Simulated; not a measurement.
# Ba2Ni4Ge4, PBE: a self-consistent calculation at fixed positions

Program: an electronic-structure code (development build), plane waves with its own PAW datasets. The cell is a slab in vacuum. It was generated, and needn't be a real material.

## Input

Lengths are in Å, energies in eV and positions fractional. Keys for the starting density, mixing and convergence are left out.

```yaml
crystal:
  lattice:
    - [6.544959, 0.0, 0.0]
    - [1.451795, -4.125305, 0.0]
    - [0.0, 0.0, 21.075821]
  atoms:
    - { symbol: Ba, position: [0.107145, 0.963808, 0.102638] }
    - { symbol: Ba, position: [0.328112, 0.798923, 0.287063] }
    - { symbol: Ni, position: [0.508118, 0.215824, 0.057945] }
    - { symbol: Ni, position: [0.81048, 0.102714, 0.242661] }
    - { symbol: Ni, position: [0.685402, 0.631581, 0.128362] }
    - { symbol: Ni, position: [0.957012, 0.524224, 0.328464] }
    - { symbol: Ge, position: [0.522249, 0.136988, 0.17007] }
    - { symbol: Ge, position: [0.772113, 0.180576, 0.352205] }
    - { symbol: Ge, position: [0.762205, 0.643489, 0.021368] }
    - { symbol: Ge, position: [0.938512, 0.524023, 0.224614] }
kpoints:
  mp_grid: { grid: [3, 4, 1], shift: [0.5, 0.0, 0.0] }
magnetization:
  spin_polarized: false
scf:
  occupations: { method: fermi_dirac }
  lower_state_search: "off"
hamiltonian:
  pseudopotentials: { kind: paw }
  xc: pbe
basis:
  ecutwfc: 420
```

## Result

- Free energy: -52437.5380 eV per cell, -5243.7538 eV per atom (its zero depends on the PAW datasets)
- Energy extrapolated to zero smearing: -52437.3977 eV per cell
- Valence electrons: 148
- k-points at the start of the run: 7
- Spin: not polarised

Electrons near each atom are the smooth valence density's integral over a sphere (radii in Å: Ba 1.40, Ni 1.38, Ge 1.40). The spheres may overlap, only waves up to 11 Å⁻¹ are summed, and the values aren't ionic charges.

| Atom | Electrons |
|---|---|
| Ba 1 | 7.35 |
| Ba 2 | 7.35 |
| Ni 3 | 17.28 |
| Ni 4 | 17.75 |
| Ni 5 | 17.60 |
| Ni 6 | 17.62 |
| Ge 7 | 13.01 |
| Ge 8 | 12.84 |
| Ge 9 | 12.70 |
| Ge 10 | 13.19 |

Long-wave Fourier components of the smooth valence density, as its integral over the cell times exp(-iG·r), in electrons:

| h k l | d, Å | Re | Im |
|---|---|---|---|
| 0 0 1 | 21.076 | 41.3 | -107 |
| 0 0 2 | 10.538 | -31.2 | -27.1 |
| 0 0 3 | 7.025 | 16.9 | -6.46 |
| 1 0 0 | 6.174 | 3.26 | 56.8 |
| 1 0 1 | 5.925 | 13.2 | 2.52 |
| 1 0 -1 | 5.925 | -66.0 | 26.3 |
| 1 0 2 | 5.327 | -19.8 | 21.2 |
| 1 0 -2 | 5.327 | -32.6 | -41.8 |
| 0 0 4 | 5.269 | -1.59 | -30.3 |
| 1 0 3 | 4.638 | 17.9 | 34.4 |
| 1 0 -3 | 4.638 | 16.7 | -19.3 |
| 0 0 5 | 4.215 | -6.08 | -2.24 |
| 0 1 0 | 4.125 | -9.25 | -12.6 |
| 1 1 0 | 4.119 | -18.0 | 5.03 |

This state isn't known to be the ground state.
